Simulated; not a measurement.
# ONi2In9, r2SCAN: a self-consistent calculation at fixed positions

Program: an electronic-structure code (development build), plane waves with its own PAW datasets. The cell is a known structure type with other elements put in, then strained and with its atoms displaced. It was generated, and needn't be a real material.

## Input

Lengths are in Å, energies in eV and positions fractional. Keys for the starting density, mixing and convergence are left out.

```yaml
crystal:
  lattice:
    - [4.225775, 7.669669, -0.536442]
    - [-3.851578, 7.453627, -0.348806]
    - [-0.090451, -0.246378, 4.192765]
  atoms:
    - { symbol: O, position: [0.022646, 0.001627, 0.006037] }
    - { symbol: Ni, position: [0.317037, 0.335177, 0.990073] }
    - { symbol: Ni, position: [0.671188, 0.677753, 0.018413] }
    - { symbol: In, position: [0.225476, 0.189338, 0.472337] }
    - { symbol: In, position: [0.7934, 0.407277, 0.493202] }
    - { symbol: In, position: [0.582393, 0.20567, 0.520114] }
    - { symbol: In, position: [0.785791, 0.789136, 0.474585] }
    - { symbol: In, position: [0.211269, 0.598743, 0.484286] }
    - { symbol: In, position: [0.431458, 0.774069, 0.477228] }
    - { symbol: In, position: [0.979531, 0.510869, 0.034345] }
    - { symbol: In, position: [0.519775, 0.488655, 0.996035] }
    - { symbol: In, position: [0.490732, 0.009245, 0.997656] }
kpoints:
  mp_grid: { grid: [3, 3, 4], shift: [0.0, 0.5, 0.0] }
magnetization:
  spin_polarized: false
scf:
  occupations: { method: fermi_dirac }
  lower_state_search: "off"
hamiltonian:
  pseudopotentials: { kind: paw }
  xc: r2scan
basis:
  ecutwfc: 500
```

## Result

- Free energy: -62759.4758 eV per cell, -5229.9563 eV per atom (its zero depends on the PAW datasets)
- Energy extrapolated to zero smearing: -62759.3759 eV per cell
- Valence electrons: 159
- k-points at the start of the run: 19
- Spin: not polarised

Electrons near each atom are the smooth valence density's integral over a sphere (radii in Å: O 0.95, Ni 1.38, In 1.40). The spheres may overlap, only waves up to 11 Å⁻¹ are summed, and the values aren't ionic charges.

| Atom | Electrons |
|---|---|
| O 1 | 5.26 |
| Ni 2 | 17.94 |
| Ni 3 | 18.25 |
| In 4 | 11.52 |
| In 5 | 11.48 |
| In 6 | 11.51 |
| In 7 | 11.63 |
| In 8 | 11.41 |
| In 9 | 11.56 |
| In 10 | 11.79 |
| In 11 | 11.64 |
| In 12 | 11.87 |

Long-wave Fourier components of the smooth valence density, as its integral over the cell times exp(-iG·r), in electrons:

| h k l | d, Å | Re | Im |
|---|---|---|---|
| 1 1 0 | 7.516 | -32.3 | -2.95 |
| 1 0 0 | 7.252 | -31.1 | 1.51 |
| 0 1 0 | 6.969 | -28.6 | 1.06 |
| 2 1 0 | 4.350 | 20.7 | -0.66 |
| 0 0 1 | 4.168 | 7.97 | -7.33 |
| 1 2 0 | 4.168 | 16.4 | -0.91 |
| 1 -1 0 | 4.032 | 19.1 | -3.73 |
| 1 1 -1 | 3.838 | -11.9 | -5.50 |
| 1 0 -1 | 3.767 | -10.3 | 2.54 |
| 2 2 0 | 3.758 | 2.11 | -0.41 |
| 2 0 0 | 3.626 | -8.70 | -0.95 |
| 0 1 -1 | 3.607 | -17.1 | -3.03 |
| 0 1 1 | 3.549 | -7.02 | 1.19 |
| 0 2 0 | 3.485 | -8.52 | -3.79 |

This state isn't known to be the ground state.
